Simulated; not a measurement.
# Sr2Sb2Li2, r2SCAN: a self-consistent calculation at fixed positions

Program: an electronic-structure code (development build), plane waves with its own PAW datasets. The cell is a known structure type with other elements put in, then strained and with its atoms displaced. It was generated, and needn't be a real material.

## Input

Lengths are in Å, energies in eV and positions fractional. Keys for the starting density, mixing and convergence are left out.

```yaml
crystal:
  lattice:
    - [4.600388, -0.068212, -0.077165]
    - [-2.359267, 4.236039, -0.016602]
    - [-0.142004, -0.117264, 8.938721]
  atoms:
    - { symbol: Sr, position: [0.961601, 0.009375, 0.988485] }
    - { symbol: Sr, position: [0.97724, 0.978325, 0.506058] }
    - { symbol: Sb, position: [0.751589, 0.391551, 0.256154] }
    - { symbol: Sb, position: [0.29714, 0.659995, 0.726648] }
    - { symbol: Li, position: [0.341712, 0.612399, 0.263807] }
    - { symbol: Li, position: [0.727267, 0.359949, 0.736794] }
kpoints:
  mp_grid: { grid: [5, 4, 2], shift: [0.0, 0.0, 0.0] }
magnetization:
  spin_polarized: false
scf:
  occupations: { method: fermi_dirac }
  lower_state_search: "off"
hamiltonian:
  pseudopotentials: { kind: paw }
  xc: r2scan
basis:
  ecutwfc: 500
```

## Result

- Free energy: -20524.3606 eV per cell, -3420.7268 eV per atom (its zero depends on the PAW datasets)
- Energy extrapolated to zero smearing: -20524.3602 eV per cell
- Valence electrons: 56
- k-points at the start of the run: 22
- Spin: not polarised

Electrons near each atom are the smooth valence density's integral over a sphere (radii in Å: Sr 1.40, Sb 1.40, Li 1.40). The spheres may overlap, only waves up to 11 Å⁻¹ are summed, and the values aren't ionic charges.

| Atom | Electrons |
|---|---|
| Sr 1 | 7.95 |
| Sr 2 | 8.01 |
| Sb 3 | 13.27 |
| Sb 4 | 13.31 |
| Li 5 | 2.91 |
| Li 6 | 2.92 |

Long-wave Fourier components of the smooth valence density, as the integral over the cell of the density times exp(-iG·r), in electrons:

| h k l | d, Å | Re | Im |
|---|---|---|---|
| 0 0 1 | 8.933 | -3.12 | 0.80 |
| 0 0 2 | 4.466 | -14.3 | -2.04 |
| 0 1 0 | 4.199 | -5.42 | 2.68 |
| 1 -1 0 | 4.084 | -4.03 | 2.27 |
| 1 0 0 | 3.983 | 7.43 | 3.10 |
| 0 1 -1 | 3.841 | 14.3 | -5.75 |
| 0 1 1 | 3.762 | -11.3 | 1.34 |
| 1 -1 -1 | 3.737 | 13.8 | 1.33 |
| 1 0 -1 | 3.696 | -16.1 | 3.27 |
| 1 -1 1 | 3.691 | -11.5 | 0.16 |
| 1 0 1 | 3.583 | 16.6 | -0.12 |
| 0 1 -2 | 3.102 | 21.5 | -2.22 |
| 1 -1 -2 | 3.039 | 20.1 | -0.43 |
| 1 0 -2 | 3.036 | 15.5 | -0.16 |

This state isn't known to be the ground state.
